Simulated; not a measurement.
# Sb4Mn4Eu2, PBE: a self-consistent calculation at fixed positions

Program: an electronic-structure code (development build), plane waves with its own PAW datasets. The cell is strained, with displaced atoms. It was generated, and needn't be a real material.

## Input

Lengths are in Å, energies in eV and positions fractional. Keys for the starting density, mixing and convergence are left out.

```yaml
crystal:
  lattice:
    - [6.980105, 4.000762, 0.036745]
    - [-2.28889, 3.935269, 0.01179]
    - [0.020914, 0.034893, 7.71655]
  atoms:
    - { symbol: Sb, position: [0.186888, 0.545113, 0.246699] }
    - { symbol: Sb, position: [0.717006, 0.992788, 0.274675] }
    - { symbol: Sb, position: [0.282494, 0.984559, 0.752851] }
    - { symbol: Sb, position: [0.821474, 0.53252, 0.71554] }
    - { symbol: Mn, position: [0.145186, 0.468327, 0.595075] }
    - { symbol: Mn, position: [0.6988, 0.966157, 0.665243] }
    - { symbol: Mn, position: [0.331112, 0.96865, 0.337323] }
    - { symbol: Mn, position: [0.831527, 0.514215, 0.422763] }
    - { symbol: Eu, position: [0.008079, 0.04955, 0.99499] }
    - { symbol: Eu, position: [0.493187, 0.527747, 0.029388] }
kpoints:
  mp_grid: { grid: [3, 4, 3], shift: [0.0, 0.0, 0.5] }
magnetization:
  spin_polarized: false
scf:
  occupations: { method: fermi_dirac }
  lower_state_search: "off"
hamiltonian:
  pseudopotentials: { kind: paw }
  xc: pbe
basis:
  ecutwfc: 420
```

## Result

- Free energy: -59046.6339 eV per cell, -5904.6634 eV per atom (its zero depends on the PAW datasets)
- Energy extrapolated to zero smearing: -59045.4114 eV per cell
- Valence electrons: 154
- k-points at the start of the run: 19
- Spin: not polarised

Electrons near each atom are the smooth valence density's integral over a sphere (radii in Å: Sb 1.40, Mn 1.40, Eu 1.40). The spheres may overlap, only waves up to 11 Å⁻¹ are summed, and the values aren't ionic charges.

| Atom | Electrons |
|---|---|
| Sb 1 | 13.30 |
| Sb 2 | 13.12 |
| Sb 3 | 13.10 |
| Sb 4 | 13.53 |
| Mn 5 | 14.10 |
| Mn 6 | 14.33 |
| Mn 7 | 14.16 |
| Mn 8 | 14.45 |
| Eu 9 | 14.71 |
| Eu 10 | 14.66 |

Long-wave Fourier components of the smooth valence density, as its integral over the cell times exp(-iG·r), in electrons:

| h k l | d, Å | Re | Im |
|---|---|---|---|
| 1 0 0 | 8.045 | 9.89 | 0.45 |
| 0 0 1 | 7.716 | -13.0 | -1.00 |
| 1 0 1 | 5.595 | -15.3 | -1.11 |
| 1 0 -1 | 5.543 | 0.29 | -15.0 |
| 0 1 0 | 4.552 | 0.07 | 9.42 |
| 2 0 0 | 4.022 | -36.0 | 2.21 |
| 1 -1 0 | 3.973 | -10.6 | 6.52 |
| 1 1 0 | 3.951 | -14.4 | -7.03 |
| 0 1 1 | 3.930 | 11.2 | -1.92 |
| 0 1 -1 | 3.912 | 6.24 | -5.20 |
| 0 0 2 | 3.858 | -18.8 | -5.87 |
| 2 0 1 | 3.580 | 41.7 | -4.95 |
| 2 0 -1 | 3.554 | 37.1 | 0.02 |
| 1 -1 1 | 3.532 | 43.6 | 10.9 |

This state isn't known to be the ground state.
